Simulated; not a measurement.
# Pb3Y, a composed functional: a self-consistent calculation at fixed positions

Program: an electronic-structure code (development build), plane waves with its own PAW datasets. The cell is a known structure type with other elements put in, then strained and with its atoms displaced. It was generated, and needn't be a real material.

## Input

Lengths are in Å, energies in eV and positions fractional. Keys for the starting density, mixing and convergence are left out.

```yaml
crystal:
  lattice:
    - [4.97376, 0.016523, -0.150368]
    - [0.016523, 4.777447, 0.030272]
    - [-0.150368, 0.030272, 4.93621]
  atoms:
    - { symbol: Pb, position: [0.988222, 0.488598, 0.500697] }
    - { symbol: Pb, position: [0.492468, 0.994286, 0.490698] }
    - { symbol: Pb, position: [0.47448, 0.496984, 0.999037] }
    - { symbol: "Y", position: [0.002732, 0.015606, 0.025551] }
kpoints:
  mp_grid: { grid: [4, 4, 4], shift: [0.5, 0.0, 0.0] }
magnetization:
  spin_polarized: false
scf:
  occupations: { method: fermi_dirac }
  lower_state_search: "off"
hamiltonian:
  pseudopotentials: { kind: paw }
  xc: { exchange: { pbe: 0.84, slater: 0.16 }, correlation: lda }
basis:
  ecutwfc: 420
```

## Result

- Free energy: -39687.4977 eV per cell, -9921.8744 eV per atom (its zero depends on the PAW datasets)
- Energy extrapolated to zero smearing: -39687.4512 eV per cell
- Valence electrons: 53
- k-points at the start of the run: 32
- Spin: not polarised

Electrons near each atom are the smooth valence density's integral over a sphere (radii in Å: Pb 1.40, Y 1.40). The spheres may overlap, only waves up to 11 Å⁻¹ are summed, and the values aren't ionic charges.

| Atom | Electrons |
|---|---|
| Pb 1 | 12.10 |
| Pb 2 | 12.09 |
| Pb 3 | 12.09 |
| Y 4 | 8.82 |

Long-wave Fourier components of the smooth valence density, as its integral over the cell times exp(-iG·r), in electrons:

| h k l | d, Å | Re | Im |
|---|---|---|---|
| 1 0 0 | 4.967 | -2.77 | -1.59 |
| 0 0 1 | 4.929 | -2.96 | -1.80 |
| 0 1 0 | 4.777 | -2.89 | -1.35 |
| 1 0 -1 | 3.610 | -2.57 | -1.26 |
| 1 1 0 | 3.456 | -2.68 | -1.16 |
| 0 1 1 | 3.453 | -2.79 | -2.01 |
| 1 -1 0 | 3.430 | -2.72 | 1.57 |
| 0 1 -1 | 3.409 | -2.63 | 1.10 |
| 1 0 1 | 3.397 | -2.65 | -2.18 |
| 1 -1 -1 | 2.886 | 26.3 | 1.89 |
| 1 1 -1 | 2.874 | 26.3 | 2.70 |
| 1 1 1 | 2.787 | 25.0 | 1.89 |
| 1 -1 1 | 2.751 | 24.9 | 1.08 |
| 2 0 0 | 2.483 | 21.6 | 3.17 |

This state isn't known to be the ground state.
